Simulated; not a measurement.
# Y3Ag3Mg3, a composed functional: a self-consistent calculation at fixed positions

Program: an electronic-structure code (development build), plane waves with its own PAW datasets. The cell is strained, with displaced atoms. It was generated, and needn't be a real material.

## Input

Lengths are in Å, energies in eV and positions fractional. Keys for the starting density, mixing and convergence are left out.

```yaml
crystal:
  lattice:
    - [3.777263, 6.518358, -0.002167]
    - [-3.782853, 6.521586, -0.00642]
    - [0.002297, -0.002678, 4.081062]
  atoms:
    - { symbol: "Y", position: [0.602464, 0.406348, 0.49371] }
    - { symbol: "Y", position: [0.395407, 0.998171, 0.495732] }
    - { symbol: "Y", position: [0.992676, 0.591297, 0.498057] }
    - { symbol: Ag, position: [0.316521, 0.358053, 0.991159] }
    - { symbol: Ag, position: [0.681216, 0.644313, 0.957636] }
    - { symbol: Ag, position: [0.988432, 0.003043, 0.504522] }
    - { symbol: Mg, position: [0.247806, 0.738666, 0.957152] }
    - { symbol: Mg, position: [0.75916, 0.994785, 0.968518] }
    - { symbol: Mg, position: [0.015386, 0.219929, 0.97983] }
kpoints:
  mp_grid: { grid: [2, 2, 3], shift: [0, 0, 0] }
magnetization:
  spin_polarized: false
scf:
  occupations: { method: fermi_dirac }
hamiltonian:
  pseudopotentials: { kind: paw }
  xc: { preset: r2scan0, exx: 0.304 }
basis:
  ecutwfc: 500
```

## Result

The hybrid ran on the mesh above. Its free energy and density were then corrected to a 3×3×5 mesh, by adding the change that an r2SCAN run showed between the two meshes.

- Free energy: -40167.6251 eV per cell, -4463.0695 eV per atom (its zero depends on the PAW datasets)
- Valence electrons: 120
- k-points at the start of the run: 8
- Spin: not polarised

Electrons near each atom are the smooth valence density's integral over a sphere (radii in Å: Y 1.40, Ag 1.40, Mg 1.40). The spheres may overlap, only waves up to 11 Å⁻¹ are summed, and the values aren't ionic charges.

| Atom | Electrons |
|---|---|
| Y 1 | 8.75 |
| Y 2 | 8.70 |
| Y 3 | 8.75 |
| Ag 4 | 18.26 |
| Ag 5 | 18.28 |
| Ag 6 | 18.35 |
| Mg 7 | 9.07 |
| Mg 8 | 9.03 |
| Mg 9 | 9.09 |

Long-wave Fourier components of the smooth valence density, as its integral over the cell times exp(-iG·r), in electrons:

| h k l | d, Å | Re | Im |
|---|---|---|---|
| 0 1 0 | 6.543 | -0.21 | 0.26 |
| 1 0 0 | 6.538 | 7.33 | 0.57 |
| 1 1 0 | 6.520 | 5.70 | 0.15 |
| 0 0 1 | 4.081 | 17.4 | 9.51 |
| 1 -1 0 | 3.780 | 29.6 | 3.70 |
| 1 2 0 | 3.770 | 26.6 | 0.48 |
| 2 1 0 | 3.767 | 27.3 | 0.53 |
| 0 1 -1 | 3.465 | -15.1 | 0.88 |
| 1 0 1 | 3.462 | -15.5 | -2.59 |
| 1 0 -1 | 3.462 | -11.6 | -2.28 |
| 1 1 -1 | 3.461 | -16.1 | 0.77 |
| 0 1 1 | 3.460 | -22.1 | -0.57 |
| 1 1 1 | 3.457 | -12.5 | 1.73 |
| 0 2 0 | 3.271 | 10.7 | -3.55 |

This state isn't known to be the ground state.
